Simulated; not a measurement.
# C3Mo2Ho2, PBE: a self-consistent calculation at fixed positions

Program: an electronic-structure code (development build), plane waves with its own PAW datasets. The cell matches entry 1521828 of the Crystallography Open Database, at 1.018 times its volume per atom.

## Input

Lengths are in Å, energies in eV and positions fractional. Keys for the starting density, mixing and convergence are left out.

```yaml
crystal:
  lattice:
    - [0.0, 3.340177, 0.0]
    - [5.842769, -1.670088, 0.0]
    - [2.096818, 0.0, -5.29514]
  atoms:
    - { symbol: C, position: [0.7501, 0.5002, 0.7278] }
    - { symbol: C, position: [0.2499, 0.4998, 0.2722] }
    - { symbol: C, position: [0.0, 0.0, 0.0] }
    - { symbol: Mo, position: [0.1511, 0.3022, 0.6689] }
    - { symbol: Mo, position: [0.8489, 0.6978, 0.3311] }
    - { symbol: Ho, position: [0.3902, 0.7804, 0.8301] }
    - { symbol: Ho, position: [0.6098, 0.2196, 0.1699] }
kpoints:
  mp_grid: { grid: [6, 4, 4], shift: [0.5, 0.5, 0.5] }
magnetization:
  spin_polarized: false
scf:
  occupations: { method: fermi_dirac }
  lower_state_search: "off"
hamiltonian:
  pseudopotentials: { kind: paw }
  xc: pbe
basis:
  ecutwfc: 420
```

## Result

- Free energy: -33300.4737 eV per cell, -4757.2105 eV per atom (its zero depends on the PAW datasets)
- Energy extrapolated to zero smearing: -33299.8375 eV per cell
- Valence electrons: 82
- k-points at the start of the run: 48
- Spin: not polarised

Electrons near each atom are the smooth valence density's integral over a sphere (radii in Å: C 1.06, Mo 1.40, Ho 1.40). The spheres may overlap, only waves up to 11 Å⁻¹ are summed, and the values aren't ionic charges.

| Atom | Electrons |
|---|---|
| C 1 | 3.88 |
| C 2 | 3.88 |
| C 3 | 3.88 |
| Mo 4 | 12.98 |
| Mo 5 | 12.98 |
| Ho 6 | 19.10 |
| Ho 7 | 19.10 |

Long-wave Fourier components of the smooth valence density, as its integral over the cell times exp(-iG·r), in electrons:

| h k l | d, Å | Re | Im |
|---|---|---|---|
| 0 1 0 | 5.432 | -4.01 | 0.00 |
| 0 0 1 | 5.295 | 8.70 | 0.00 |
| 0 1 1 | 4.770 | -0.99 | 0.00 |
| 0 1 -1 | 3.242 | 19.4 | 0.00 |
| 1 0 0 | 3.193 | -9.66 | 0.00 |
| 1 -1 0 | 3.193 | -9.66 | 0.00 |
| 0 2 1 | 2.887 | -21.0 | 0.00 |
| 1 -1 -1 | 2.875 | 8.87 | 0.00 |
| 1 0 1 | 2.875 | 8.87 | 0.00 |
| 0 1 2 | 2.825 | -26.7 | 0.00 |
| 0 2 0 | 2.716 | -27.9 | 0.00 |
| 0 0 2 | 2.648 | -22.0 | 0.00 |
| 1 0 -1 | 2.612 | -29.8 | 0.00 |
| 1 -1 1 | 2.612 | -29.8 | 0.00 |

This state isn't known to be the ground state.
